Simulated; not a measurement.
# La2O6Co2, r2SCAN: a self-consistent calculation at fixed positions

Program: an electronic-structure code (development build), plane waves with its own PAW datasets. The cell is strained, with displaced atoms. It was generated, and needn't be a real material.

## Input

Lengths are in Å, energies in eV and positions fractional. Keys for the starting density, mixing and convergence are left out.

```yaml
crystal:
  lattice:
    - [5.150914, -0.20156, -0.130134]
    - [2.321724, 4.435598, -0.154634]
    - [2.332861, 1.296254, 4.143738]
  atoms:
    - { symbol: La, position: [0.21393, 0.28377, 0.243705] }
    - { symbol: La, position: [0.742162, 0.73743, 0.729755] }
    - { symbol: O, position: [0.242282, 0.274146, 0.746592] }
    - { symbol: O, position: [0.795913, 0.176501, 0.254281] }
    - { symbol: O, position: [0.329062, 0.747928, 0.173268] }
    - { symbol: O, position: [0.767766, 0.700045, 0.296672] }
    - { symbol: O, position: [0.216504, 0.804293, 0.709315] }
    - { symbol: O, position: [0.695686, 0.269611, 0.788226] }
    - { symbol: Co, position: [0.006079, 0.939798, 0.009861] }
    - { symbol: Co, position: [0.50798, 0.51144, 0.480348] }
kpoints:
  mp_grid: { grid: [4, 4, 4], shift: [0.0, 0.0, 0.0] }
magnetization:
  spin_polarized: false
scf:
  occupations: { method: methfessel_paxton, width: 0.0215 }
  lower_state_search: "off"
hamiltonian:
  pseudopotentials: { kind: paw }
  xc: r2scan
basis:
  ecutwfc: 500
```

## Result

- Free energy: -26209.2731 eV per cell, -2620.9273 eV per atom (its zero depends on the PAW datasets)
- Energy extrapolated to zero smearing: -26209.2731 eV per cell
- Valence electrons: 92
- k-points at the start of the run: 36
- Spin: not polarised

Electrons near each atom are the smooth valence density's integral over a sphere (radii in Å: La 1.40, O 0.95, Co 1.39). The spheres may overlap, only waves up to 11 Å⁻¹ are summed, and the values aren't ionic charges.

| Atom | Electrons |
|---|---|
| La 1 | 8.39 |
| La 2 | 8.51 |
| O 3 | 5.79 |
| O 4 | 5.86 |
| O 5 | 5.87 |
| O 6 | 6.05 |
| O 7 | 5.95 |
| O 8 | 5.81 |
| Co 9 | 19.10 |
| Co 10 | 18.77 |

Long-wave Fourier components of the smooth valence density, as the integral over the cell of the density times exp(-iG·r), in electrons:

| h k l | d, Å | Re | Im |
|---|---|---|---|
| 1 0 0 | 4.418 | 0.32 | 0.57 |
| 0 1 0 | 4.327 | -1.90 | 6.45 |
| 0 0 1 | 4.230 | 0.08 | -2.10 |
| 1 1 1 | 3.962 | 0.90 | 3.91 |
| 1 0 1 | 3.694 | 25.3 | -4.16 |
| 1 1 0 | 3.687 | 24.8 | 0.60 |
| 0 1 1 | 3.595 | 25.2 | 3.07 |
| 1 -1 0 | 2.715 | 22.9 | -3.28 |
| 1 0 -1 | 2.664 | 18.9 | -2.14 |
| 0 1 -1 | 2.661 | 20.1 | 1.12 |
| 2 1 1 | 2.561 | 20.6 | 6.29 |
| 1 2 1 | 2.493 | 18.4 | 4.63 |
| 1 1 2 | 2.457 | 19.9 | 0.61 |
| 1 -1 1 | 2.296 | 2.59 | -5.29 |

This state isn't known to be the ground state. Spin polarisation was switched off, and a magnetic state may lie much lower.
